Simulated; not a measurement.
# AlCdI3, a composed functional: a self-consistent calculation at fixed positions

Program: an electronic-structure code (development build), plane waves with its own PAW datasets. The cell is a crystal's, with a point defect. It was generated, and needn't be a real material.

## Input

Lengths are in Å, energies in eV and positions fractional. Keys for the starting density, mixing and convergence are left out.

```yaml
crystal:
  lattice:
    - [5.717906, -0.007265, -0.082157]
    - [-0.007265, 5.856013, 0.00325]
    - [-0.082157, 0.00325, 5.968495]
  atoms:
    - { symbol: Al, position: [0.98379, 0.988805, 0.003956] }
    - { symbol: Cd, position: [0.249398, 0.2595, 0.242311] }
    - { symbol: I, position: [0.746013, 0.760693, 0.262505] }
    - { symbol: I, position: [0.249444, 0.759845, 0.752466] }
    - { symbol: I, position: [0.774729, 0.254847, 0.770473] }
kpoints:
  mp_grid: { grid: [3, 3, 3], shift: [0.5, 0.0, 0.5] }
magnetization:
  spin_polarized: false
scf:
  occupations: { method: fermi_dirac }
  lower_state_search: "off"
hamiltonian:
  pseudopotentials: { kind: paw }
  xc: { exchange: rpw86, correlation: pbe }
basis:
  ecutwfc: 420
```

## Result

- Free energy: -31548.5698 eV per cell, -6309.7140 eV per atom (its zero depends on the PAW datasets)
- Energy extrapolated to zero smearing: -31548.5694 eV per cell
- Valence electrons: 74
- k-points at the start of the run: 14
- Spin: not polarised

Electrons near each atom are the smooth valence density's integral over a sphere (radii in Å: Al 1.40, Cd 1.40, I 1.40). The spheres may overlap, only waves up to 11 Å⁻¹ are summed, and the values aren't ionic charges.

| Atom | Electrons |
|---|---|
| Al 1 | 2.31 |
| Cd 2 | 18.60 |
| I 3 | 15.12 |
| I 4 | 15.11 |
| I 5 | 15.16 |

Long-wave Fourier components of the smooth valence density, as its integral over the cell times exp(-iG·r), in electrons:

| h k l | d, Å | Re | Im |
|---|---|---|---|
| 0 0 1 | 5.967 | 3.77 | -3.11 |
| 0 1 0 | 5.856 | 2.32 | -2.96 |
| 1 0 0 | 5.716 | 3.87 | -3.09 |
| 1 0 -1 | 4.187 | 4.29 | -2.45 |
| 0 1 1 | 4.182 | -2.45 | -2.71 |
| 0 1 -1 | 4.177 | 4.22 | -3.59 |
| 1 -1 0 | 4.096 | 4.30 | 2.95 |
| 1 1 0 | 4.085 | -2.45 | -1.53 |
| 1 0 1 | 4.071 | -1.73 | 1.90 |
| 1 -1 -1 | 3.410 | -2.28 | 48.0 |
| 1 1 -1 | 3.402 | -1.43 | -47.9 |
| 1 -1 1 | 3.344 | 0.23 | -47.0 |
| 1 1 1 | 3.341 | 6.28 | 46.8 |
| 0 0 2 | 2.983 | -42.6 | 3.12 |

This state isn't known to be the ground state.
